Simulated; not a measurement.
# I2In2O8H2, a composed functional: a self-consistent calculation at fixed positions

Program: an electronic-structure code (development build), plane waves with its own PAW datasets. The cell is a known structure type with other elements put in, at an estimated volume. It was generated, and needn't be a real material.

## Input

Lengths are in Å, energies in eV and positions fractional. Keys for the starting density, mixing and convergence are left out.

```yaml
crystal:
  lattice:
    - [4.860378, 0.0, 0.0]
    - [2.430189, -5.84031, 0.0]
    - [0.002182, 0.0, -6.579443]
  atoms:
    - { symbol: I, position: [0.77094, 0.38992, 0.6449] }
    - { symbol: I, position: [0.16086, 0.61008, 0.1449] }
    - { symbol: In, position: [0.4641, 0.0024, 0.8962] }
    - { symbol: In, position: [0.4665, 0.9976, 0.3962] }
    - { symbol: O, position: [0.7014, 0.1132, 0.6455] }
    - { symbol: O, position: [0.8146, 0.8868, 0.1455] }
    - { symbol: O, position: [0.0416, 0.3128, 0.4301] }
    - { symbol: O, position: [0.3544, 0.6872, 0.9301] }
    - { symbol: O, position: [0.5753, 0.3174, 0.4285] }
    - { symbol: O, position: [0.8927, 0.6826, 0.9285] }
    - { symbol: O, position: [0.2081, 0.1758, 0.1468] }
    - { symbol: O, position: [0.3839, 0.8242, 0.6468] }
    - { symbol: H, position: [0.035, 0.33, 0.14] }
    - { symbol: H, position: [0.365, 0.67, 0.64] }
kpoints:
  mp_grid: { grid: [4, 3, 3], shift: [0.0, 0.0, 0.0] }
magnetization:
  spin_polarized: false
scf:
  occupations: { method: tetrahedron }
  lower_state_search: "off"
hamiltonian:
  pseudopotentials: { kind: paw }
  xc: { exchange: r2scan, correlation: pbe }
basis:
  ecutwfc: 500
```

## Result

- Free energy: -30837.4263 eV per cell, -2202.6733 eV per atom (its zero depends on the PAW datasets)
- Valence electrons: 110
- k-points at the start of the run: 19
- Spin: not polarised

Electrons near each atom are the smooth valence density's integral over a sphere (radii in Å: I 1.40, In 1.40, O 0.95, H 0.66). The spheres may overlap, only waves up to 11 Å⁻¹ are summed, and the values aren't ionic charges.

| Atom | Electrons |
|---|---|
| I 1 | 15.78 |
| I 2 | 15.78 |
| In 3 | 11.43 |
| In 4 | 11.44 |
| O 5 | 5.76 |
| O 6 | 5.76 |
| O 7 | 5.76 |
| O 8 | 5.76 |
| O 9 | 5.78 |
| O 10 | 5.78 |
| O 11 | 5.88 |
| O 12 | 5.88 |
| H 13 | 0.95 |
| H 14 | 0.95 |

Long-wave Fourier components of the smooth valence density, as its integral over the cell times exp(-iG·r), in electrons:

| h k l | d, Å | Re | Im |
|---|---|---|---|
| 0 1 0 | 5.840 | 3.47 | 0.00 |
| 1 0 0 | 4.487 | -10.9 | -1.63 |
| 1 1 0 | 4.487 | -10.9 | -1.63 |
| 0 1 1 | 4.368 | 1.41 | 25.0 |
| 0 1 -1 | 4.368 | -1.41 | 25.0 |
| 1 0 1 | 3.708 | -7.93 | -26.2 |
| 1 1 1 | 3.708 | 7.93 | 26.2 |
| 1 0 -1 | 3.707 | 26.2 | -4.64 |
| 1 1 -1 | 3.707 | -26.1 | 4.65 |
| 0 0 2 | 3.290 | 5.48 | -9.62 |
| 1 2 0 | 3.039 | -33.2 | -1.17 |
| 1 -1 0 | 3.039 | -33.2 | -1.17 |
| 0 2 0 | 2.920 | 1.88 | 0.00 |
| 0 1 2 | 2.866 | 0.41 | 12.9 |

This state isn't known to be the ground state.
